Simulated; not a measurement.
# Tb2SiBO7, PBE: a self-consistent calculation at fixed positions

Program: an electronic-structure code (development build), plane waves with its own PAW datasets. The cell is a crystal's, with a point defect. It was generated, and needn't be a real material.

## Input

Lengths are in Å, energies in eV and positions fractional. Keys for the starting density, mixing and convergence are left out.

```yaml
crystal:
  lattice:
    - [3.422607, 4.396114, 0.017039]
    - [3.282014, -4.288508, -0.197367]
    - [1.093324, -0.096264, -4.589344]
  atoms:
    - { symbol: Tb, position: [0.308658, 0.695523, 0.005564] }
    - { symbol: Tb, position: [0.702444, 0.313268, 0.992857] }
    - { symbol: Si, position: [0.228645, 0.218033, 0.582711] }
    - { symbol: B, position: [0.784334, 0.787502, 0.401378] }
    - { symbol: O, position: [0.005751, 0.99791, 0.507665] }
    - { symbol: O, position: [0.382343, 0.38424, 0.277089] }
    - { symbol: O, position: [0.61185, 0.618282, 0.719092] }
    - { symbol: O, position: [0.388271, 0.091523, 0.773745] }
    - { symbol: O, position: [0.923282, 0.616049, 0.213084] }
    - { symbol: O, position: [0.613348, 0.916335, 0.224307] }
    - { symbol: O, position: [0.086071, 0.396913, 0.772605] }
kpoints:
  mp_grid: { grid: [4, 4, 4], shift: [0.5, 0.5, 0.0] }
magnetization:
  spin_polarized: false
scf:
  occupations: { method: fermi_dirac }
  lower_state_search: "off"
hamiltonian:
  pseudopotentials: { kind: paw }
  xc: pbe
basis:
  ecutwfc: 420
```

## Result

- Free energy: -24651.9849 eV per cell, -2241.0895 eV per atom (its zero depends on the PAW datasets)
- Energy extrapolated to zero smearing: -24651.2728 eV per cell
- Valence electrons: 87
- k-points at the start of the run: 32
- Spin: not polarised

Electrons near each atom are the smooth valence density's integral over a sphere (radii in Å: Tb 1.40, Si 1.40, B 1.15, O 0.95). The spheres may overlap, only waves up to 11 Å⁻¹ are summed, and the values aren't ionic charges.

| Atom | Electrons |
|---|---|
| Tb 1 | 17.21 |
| Tb 2 | 17.17 |
| Si 3 | 7.82 |
| B 4 | 3.44 |
| O 5 | 5.84 |
| O 6 | 5.95 |
| O 7 | 5.73 |
| O 8 | 5.96 |
| O 9 | 5.69 |
| O 10 | 5.77 |
| O 11 | 5.80 |

Long-wave Fourier components of the smooth valence density, as its integral over the cell times exp(-iG·r), in electrons:

| h k l | d, Å | Re | Im |
|---|---|---|---|
| 1 0 0 | 5.301 | -11.0 | -0.65 |
| 0 1 0 | 5.084 | -11.9 | 0.22 |
| 0 0 1 | 4.554 | 22.5 | 0.46 |
| 1 -1 0 | 4.337 | -9.45 | -0.04 |
| 0 1 1 | 3.869 | -6.71 | 0.41 |
| 1 0 1 | 3.812 | -7.10 | 0.78 |
| 1 1 0 | 3.238 | 9.31 | -0.51 |
| 1 -1 -1 | 3.223 | -28.8 | 0.07 |
| 1 0 -1 | 3.181 | -16.0 | 0.64 |
| 1 -1 1 | 3.064 | -26.1 | -0.05 |
| 0 1 -1 | 3.057 | -18.7 | 0.57 |
| 1 1 1 | 3.036 | 29.4 | -0.86 |
| 2 -1 0 | 2.684 | 14.1 | -1.27 |
| 2 0 0 | 2.650 | -6.92 | 0.85 |

This state isn't known to be the ground state.
